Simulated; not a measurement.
# Ca4Cd2As4, PBE: a self-consistent calculation at fixed positions

Program: an electronic-structure code (development build), plane waves with its own PAW datasets. The cell is strained, with displaced atoms. It was generated, and needn't be a real material.

## Input

Lengths are in Å, energies in eV and positions fractional. Keys for the starting density, mixing and convergence are left out.

```yaml
crystal:
  lattice:
    - [4.318431, 0.033256, -0.094359]
    - [2.095627, -8.428118, -0.129481]
    - [0.156127, -0.071219, -6.987892]
  atoms:
    - { symbol: Ca, position: [0.295704, 0.406009, 0.444261] }
    - { symbol: Ca, position: [0.710355, 0.589176, 0.931994] }
    - { symbol: Ca, position: [0.45585, 0.060841, 0.777959] }
    - { symbol: Ca, position: [0.550705, 0.927011, 0.284227] }
    - { symbol: Cd, position: [0.092301, 0.816146, 0.579574] }
    - { symbol: Cd, position: [0.87463, 0.211075, 0.08357] }
    - { symbol: As, position: [0.068881, 0.874485, 0.990218] }
    - { symbol: As, position: [0.981612, 0.116365, 0.475868] }
    - { symbol: As, position: [0.302673, 0.362156, 0.005181] }
    - { symbol: As, position: [0.693158, 0.639892, 0.514375] }
kpoints:
  mp_grid: { grid: [4, 2, 3], shift: [0.0, 0.5, 0.5] }
magnetization:
  spin_polarized: false
scf:
  occupations: { method: fermi_dirac }
  lower_state_search: "off"
hamiltonian:
  pseudopotentials: { kind: paw }
  xc: pbe
basis:
  ecutwfc: 420
```

## Result

- Free energy: -43209.6787 eV per cell, -4320.9679 eV per atom (its zero depends on the PAW datasets)
- Energy extrapolated to zero smearing: -43209.6784 eV per cell
- Valence electrons: 140
- k-points at the start of the run: 12
- Spin: not polarised

Electrons near each atom are the smooth valence density's integral over a sphere (radii in Å: Ca 1.40, Cd 1.40, As 1.40). The spheres may overlap, only waves up to 11 Å⁻¹ are summed, and the values aren't ionic charges.

| Atom | Electrons |
|---|---|
| Ca 1 | 8.37 |
| Ca 2 | 8.40 |
| Ca 3 | 8.48 |
| Ca 4 | 8.52 |
| Cd 5 | 18.86 |
| Cd 6 | 18.85 |
| As 7 | 14.07 |
| As 8 | 14.14 |
| As 9 | 14.20 |
| As 10 | 14.17 |

Long-wave Fourier components of the smooth valence density, as its integral over the cell times exp(-iG·r), in electrons:

| h k l | d, Å | Re | Im |
|---|---|---|---|
| 0 1 0 | 8.443 | 15.9 | 0.10 |
| 0 0 1 | 6.982 | -0.61 | -0.16 |
| 0 1 1 | 5.435 | -19.4 | -24.4 |
| 0 1 -1 | 5.327 | 12.8 | -23.5 |
| 0 2 0 | 4.221 | -12.8 | 5.31 |
| 1 0 0 | 4.197 | 22.4 | -0.86 |
| 1 1 0 | 4.165 | 17.9 | -2.61 |
| 1 0 1 | 3.659 | 5.49 | -1.01 |
| 1 1 1 | 3.655 | -2.97 | 3.52 |
| 0 2 1 | 3.646 | 0.66 | 18.9 |
| 0 2 -1 | 3.580 | -7.27 | 13.6 |
| 1 0 -1 | 3.538 | -9.26 | 0.49 |
| 1 1 -1 | 3.504 | 6.19 | 6.75 |
| 0 0 2 | 3.491 | 56.1 | -9.58 |

This state isn't known to be the ground state.
